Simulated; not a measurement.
# Cs2Cl6Tl2, r2SCAN: a self-consistent calculation at fixed positions

Program: an electronic-structure code (development build), plane waves with its own PAW datasets. The cell is a known structure type with other elements put in, at an estimated volume, with no exact symmetry. It was generated, and needn't be a real material.

## Input

Lengths are in Å, energies in eV and positions fractional. Keys for the starting density, mixing and convergence are left out.

```yaml
crystal:
  lattice:
    - [7.76444001, 0.14609913, -0.0952813]
    - [-3.755695, 6.67691647, 0.02340384]
    - [-0.08152426, -0.02394567, 6.84254778]
  atoms:
    - { symbol: Cs, position: [0.649818, 0.290757, 0.243096] }
    - { symbol: Cs, position: [0.30937, 0.657478, 0.754274] }
    - { symbol: Cl, position: [0.163062, 0.831122, 0.262269] }
    - { symbol: Cl, position: [0.321784, 0.171274, 0.744136] }
    - { symbol: Cl, position: [0.148332, 0.331549, 0.25289] }
    - { symbol: Cl, position: [0.841796, 0.155584, 0.745351] }
    - { symbol: Cl, position: [0.673385, 0.833436, 0.228217] }
    - { symbol: Cl, position: [0.855333, 0.653517, 0.759385] }
    - { symbol: Tl, position: [0.010294, 0.996378, 0.000585] }
    - { symbol: Tl, position: [0.997249, 0.002046, 0.478954] }
kpoints:
  mp_grid: { grid: [3, 3, 3], shift: [0.5, 0.5, 0.0] }
magnetization:
  spin_polarized: false
scf:
  occupations: { method: fermi_dirac }
  lower_state_search: "off"
hamiltonian:
  pseudopotentials: { kind: paw }
  xc: r2scan
basis:
  ecutwfc: 500
```

## Result

- Free energy: -40804.2367 eV per cell, -4080.4237 eV per atom (its zero depends on the PAW datasets)
- Energy extrapolated to zero smearing: -40804.1355 eV per cell
- Valence electrons: 86
- k-points at the start of the run: 14
- Spin: not polarised

Electrons near each atom are the smooth valence density's integral over a sphere (radii in Å: Cs 1.40, Cl 1.28, Tl 1.40). The spheres may overlap, only waves up to 11 Å⁻¹ are summed, and the values aren't ionic charges.

| Atom | Electrons |
|---|---|
| Cs 1 | 6.66 |
| Cs 2 | 6.66 |
| Cl 3 | 6.18 |
| Cl 4 | 6.17 |
| Cl 5 | 6.17 |
| Cl 6 | 6.17 |
| Cl 7 | 6.17 |
| Cl 8 | 6.15 |
| Tl 9 | 11.17 |
| Tl 10 | 11.18 |

Long-wave Fourier components of the smooth valence density, as its integral over the cell times exp(-iG·r), in electrons:

| h k l | d, Å | Re | Im |
|---|---|---|---|
| 0 0 1 | 6.841 | 0.80 | -1.37 |
| 1 0 0 | 6.837 | 24.3 | -1.61 |
| 0 1 0 | 6.746 | 22.6 | -0.91 |
| 1 -1 0 | 6.620 | 19.6 | -0.11 |
| 1 0 -1 | 4.896 | -2.12 | 0.35 |
| 0 1 -1 | 4.819 | 0.34 | 4.32 |
| 1 -1 -1 | 4.799 | -0.24 | 0.18 |
| 0 1 1 | 4.788 | -0.75 | -1.97 |
| 1 0 1 | 4.778 | 0.94 | 0.97 |
| 1 -1 1 | 4.716 | 1.12 | -1.36 |
| 1 1 0 | 3.956 | 16.6 | 2.21 |
| 2 -1 0 | 3.879 | 16.2 | -0.46 |
| 1 -2 0 | 3.829 | 16.3 | 0.04 |
| 1 1 -1 | 3.451 | -0.99 | 0.69 |

This state isn't known to be the ground state.
